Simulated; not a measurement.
# Zn2CuAs2O8, a composed functional: a self-consistent calculation at fixed positions

Program: an electronic-structure code (development build), plane waves with its own PAW datasets. The cell is strained, with displaced atoms. It was generated, and needn't be a real material.

## Input

Lengths are in Å, energies in eV and positions fractional. Keys for the starting density, mixing and convergence are left out.

```yaml
crystal:
  lattice:
    - [4.894249, 0.001757, -0.032305]
    - [0.455075, 6.490879, -0.072307]
    - [-1.979822, -1.746339, 4.561155]
  atoms:
    - { symbol: Zn, position: [0.233288, 0.186506, 0.747928] }
    - { symbol: Zn, position: [0.766609, 0.817199, 0.268319] }
    - { symbol: Cu, position: [0.496204, 0.498028, 0.500721] }
    - { symbol: As, position: [0.867248, 0.281327, 0.148886] }
    - { symbol: As, position: [0.127196, 0.722397, 0.851026] }
    - { symbol: O, position: [0.180393, 0.336688, 0.132546] }
    - { symbol: O, position: [0.823874, 0.664278, 0.870948] }
    - { symbol: O, position: [0.910463, 0.121563, 0.339755] }
    - { symbol: O, position: [0.08887, 0.873766, 0.66536] }
    - { symbol: O, position: [0.646487, 0.151457, 0.797263] }
    - { symbol: O, position: [0.349652, 0.847987, 0.198492] }
    - { symbol: O, position: [0.732081, 0.50645, 0.295999] }
    - { symbol: O, position: [0.275765, 0.495241, 0.706385] }
kpoints:
  mp_grid: { grid: [4, 3, 4], shift: [0.5, 0.5, 0.0] }
magnetization:
  spin_polarized: false
scf:
  occupations: { method: fermi_dirac, width: 0.0367 }
  lower_state_search: "off"
hamiltonian:
  pseudopotentials: { kind: paw }
  xc: { exchange: r2scan, correlation: pbe }
basis:
  ecutwfc: 500
```

## Result

- Free energy: -27554.3206 eV per cell, -2119.5631 eV per atom (its zero depends on the PAW datasets)
- Energy extrapolated to zero smearing: -27554.3041 eV per cell
- Valence electrons: 121
- k-points at the start of the run: 24
- Spin: not polarised

Electrons near each atom are the smooth valence density's integral over a sphere (radii in Å: Zn 1.40, Cu 1.40, As 1.40, O 0.95). The spheres may overlap, only waves up to 11 Å⁻¹ are summed, and the values aren't ionic charges.

| Atom | Electrons |
|---|---|
| Zn 1 | 11.65 |
| Zn 2 | 11.68 |
| Cu 3 | 19.38 |
| As 4 | 17.59 |
| As 5 | 17.91 |
| O 6 | 5.94 |
| O 7 | 5.96 |
| O 8 | 5.93 |
| O 9 | 6.02 |
| O 10 | 5.85 |
| O 11 | 5.88 |
| O 12 | 6.00 |
| O 13 | 5.97 |

Long-wave Fourier components of the smooth valence density, as its integral over the cell times exp(-iG·r), in electrons:

| h k l | d, Å | Re | Im |
|---|---|---|---|
| 0 1 0 | 6.035 | -16.2 | -0.04 |
| 0 0 1 | 4.529 | -1.61 | 0.22 |
| 1 0 0 | 4.509 | 7.67 | -0.21 |
| 0 1 -1 | 4.506 | 15.6 | -0.43 |
| 1 0 -1 | 4.069 | -9.87 | -0.63 |
| 1 1 -1 | 3.868 | 7.21 | -1.12 |
| 1 -1 0 | 3.761 | 14.2 | -0.38 |
| 1 1 0 | 3.480 | 16.1 | 1.14 |
| 0 1 1 | 3.114 | 5.58 | -0.40 |
| 0 2 -1 | 3.091 | -55.2 | 0.05 |
| 1 -1 -1 | 3.031 | -44.5 | -1.28 |
| 0 2 0 | 3.017 | -13.3 | 0.98 |
| 1 2 -1 | 2.793 | 20.0 | 1.48 |
| 1 -1 1 | 2.773 | -7.67 | -0.46 |

This state isn't known to be the ground state.
